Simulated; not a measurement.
# C2B3Li4, a composed functional: a self-consistent calculation at fixed positions

Program: an electronic-structure code (development build), plane waves with its own PAW datasets. The cell is a crystal's, with a point defect. It was generated, and needn't be a real material.

## Input

Lengths are in Å, energies in eV and positions fractional. Keys for the starting density, mixing and convergence are left out.

```yaml
crystal:
  lattice:
    - [4.077669, -0.02857, 0.002036]
    - [-0.02857, 4.033933, -0.014542]
    - [0.003495, -0.024965, 6.989963]
  atoms:
    - { symbol: C, position: [0.00191, 0.503075, 0.218271] }
    - { symbol: C, position: [0.492435, 0.001277, 0.775189] }
    - { symbol: B, position: [0.241793, 0.512366, 0.049983] }
    - { symbol: B, position: [0.505617, 0.768751, 0.960125] }
    - { symbol: B, position: [0.763002, 0.511577, 0.05934] }
    - { symbol: Li, position: [0.991649, 0.010622, 0.48875] }
    - { symbol: Li, position: [0.489782, 0.500122, 0.501748] }
    - { symbol: Li, position: [0.507551, 0.005732, 0.215966] }
    - { symbol: Li, position: [0.997259, 0.491962, 0.794151] }
kpoints:
  mp_grid: { grid: [5, 5, 3], shift: [0.0, 0.5, 0.0] }
magnetization:
  spin_polarized: false
scf:
  occupations: { method: fermi_dirac }
  lower_state_search: "off"
hamiltonian:
  pseudopotentials: { kind: paw }
  xc: { exchange: { slater: 0.18, rpbe: 0.82 }, correlation: lyp }
total_charge: -1
basis:
  ecutwfc: 420
```

## Result

- Free energy: -1771.8555 eV per cell, -196.8728 eV per atom (its zero depends on the PAW datasets)
- Energy extrapolated to zero smearing: -1771.8169 eV per cell
- Valence electrons: 30
- k-points at the start of the run: 38
- Spin: not polarised

Electrons near each atom are the smooth valence density's integral over a sphere (radii in Å: C 1.06, B 1.15, Li 1.40). The spheres may overlap, only waves up to 11 Å⁻¹ are summed, and the values aren't ionic charges.

| Atom | Electrons |
|---|---|
| C 1 | 4.04 |
| C 2 | 3.50 |
| B 3 | 3.39 |
| B 4 | 3.52 |
| B 5 | 3.46 |
| Li 6 | 2.59 |
| Li 7 | 2.53 |
| Li 8 | 2.91 |
| Li 9 | 3.02 |

Long-wave Fourier components of the smooth valence density, as its integral over the cell times exp(-iG·r), in electrons:

| h k l | d, Å | Re | Im |
|---|---|---|---|
| 0 0 1 | 6.990 | 4.86 | -1.16 |
| 1 0 0 | 4.077 | -1.70 | 0.00 |
| 0 1 0 | 4.034 | -3.68 | 2.03 |
| 1 0 1 | 3.523 | -1.01 | -2.24 |
| 1 0 -1 | 3.521 | -1.51 | 2.34 |
| 0 1 -1 | 3.505 | -3.13 | -0.55 |
| 0 0 2 | 3.495 | -0.56 | -1.08 |
| 0 1 1 | 3.483 | -3.49 | 4.68 |
| 1 -1 0 | 2.888 | -4.94 | 1.59 |
| 1 1 0 | 2.848 | -4.88 | -1.17 |
| 1 -1 1 | 2.675 | -5.41 | 0.88 |
| 1 -1 -1 | 2.664 | -4.94 | 0.75 |
| 1 0 2 | 2.655 | -0.74 | 0.04 |
| 1 0 -2 | 2.652 | -0.98 | -0.14 |

This state isn't known to be the ground state.
